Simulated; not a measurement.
# Ni4As8, r2SCAN: a self-consistent calculation at fixed positions

Program: an electronic-structure code (development build), plane waves with its own PAW datasets. The cell is a slab in vacuum. It was generated, and needn't be a real material.

## Input

Lengths are in Å, energies in eV and positions fractional. Keys for the starting density, mixing and convergence are left out.

```yaml
crystal:
  lattice:
    - [5.643808, 0.0, 0.0]
    - [-0.014646, -5.726042, 0.0]
    - [0.0, 0.0, 21.30764714]
  atoms:
    - { symbol: Ni, position: [0.015055, 0.986465, 0.43450499] }
    - { symbol: Ni, position: [0.506607, 0.965499, 0.55742461] }
    - { symbol: Ni, position: [0.015838, 0.540281, 0.56677452] }
    - { symbol: Ni, position: [0.524125, 0.50543, 0.4392788] }
    - { symbol: As, position: [0.355113, 0.367514, 0.52879007] }
    - { symbol: As, position: [0.894179, 0.628635, 0.47510999] }
    - { symbol: As, position: [0.634054, 0.164468, 0.40809837] }
    - { symbol: As, position: [0.14867, 0.879747, 0.58925966] }
    - { symbol: As, position: [0.628097, 0.626958, 0.60108219] }
    - { symbol: As, position: [0.1064, 0.388276, 0.39891781] }
    - { symbol: As, position: [0.375513, 0.874103, 0.46164089] }
    - { symbol: As, position: [0.880474, 0.151864, 0.54223498] }
kpoints:
  mp_grid: { grid: [3, 3, 1], shift: [0.0, 0.5, 0.0] }
magnetization:
  spin_polarized: false
scf:
  occupations: { method: fermi_dirac }
  lower_state_search: "off"
hamiltonian:
  pseudopotentials: { kind: paw }
  xc: r2scan
efield:
  axis: 3
  dipole_correction: true
  amplitude: 0.209
basis:
  ecutwfc: 500
```

## Result

- Free energy: -62295.2733 eV per cell, -5191.2728 eV per atom (its zero depends on the PAW datasets)
- Energy extrapolated to zero smearing: -62295.1652 eV per cell
- Valence electrons: 192
- k-points at the start of the run: 5
- Spin: not polarised

Electrons near each atom are the smooth valence density's integral over a sphere (radii in Å: Ni 1.38, As 1.40). The spheres may overlap, only waves up to 11 Å⁻¹ are summed, and the values aren't ionic charges.

| Atom | Electrons |
|---|---|
| Ni 1 | 17.88 |
| Ni 2 | 18.20 |
| Ni 3 | 18.40 |
| Ni 4 | 18.14 |
| As 5 | 14.17 |
| As 6 | 14.44 |
| As 7 | 14.17 |
| As 8 | 14.40 |
| As 9 | 14.04 |
| As 10 | 13.96 |
| As 11 | 14.40 |
| As 12 | 14.16 |

Long-wave Fourier components of the smooth valence density, as the integral over the cell of the density times exp(-iG·r), in electrons:

| h k l | d, Å | Re | Im |
|---|---|---|---|
| 0 0 1 | 21.308 | -173 | 0.23 |
| 0 0 2 | 10.654 | 123 | -0.67 |
| 0 0 3 | 7.103 | -57.1 | 1.35 |
| 0 1 0 | 5.726 | -3.95 | 6.71 |
| 1 0 0 | 5.644 | 2.84 | -2.01 |
| 0 1 1 | 5.530 | -12.6 | -6.07 |
| 0 1 -1 | 5.530 | 18.3 | -6.65 |
| 1 0 1 | 5.456 | -2.39 | 1.58 |
| 1 0 -1 | 5.456 | -1.98 | 2.73 |
| 0 0 4 | 5.327 | -4.30 | -2.07 |
| 0 1 2 | 5.044 | 22.5 | 4.74 |
| 0 1 -2 | 5.044 | -23.1 | 5.90 |
| 1 0 2 | 4.987 | 0.14 | -2.59 |
| 1 0 -2 | 4.987 | 0.77 | -2.31 |

This state isn't known to be the ground state. Spin polarisation was switched off, and a magnetic state may lie much lower.
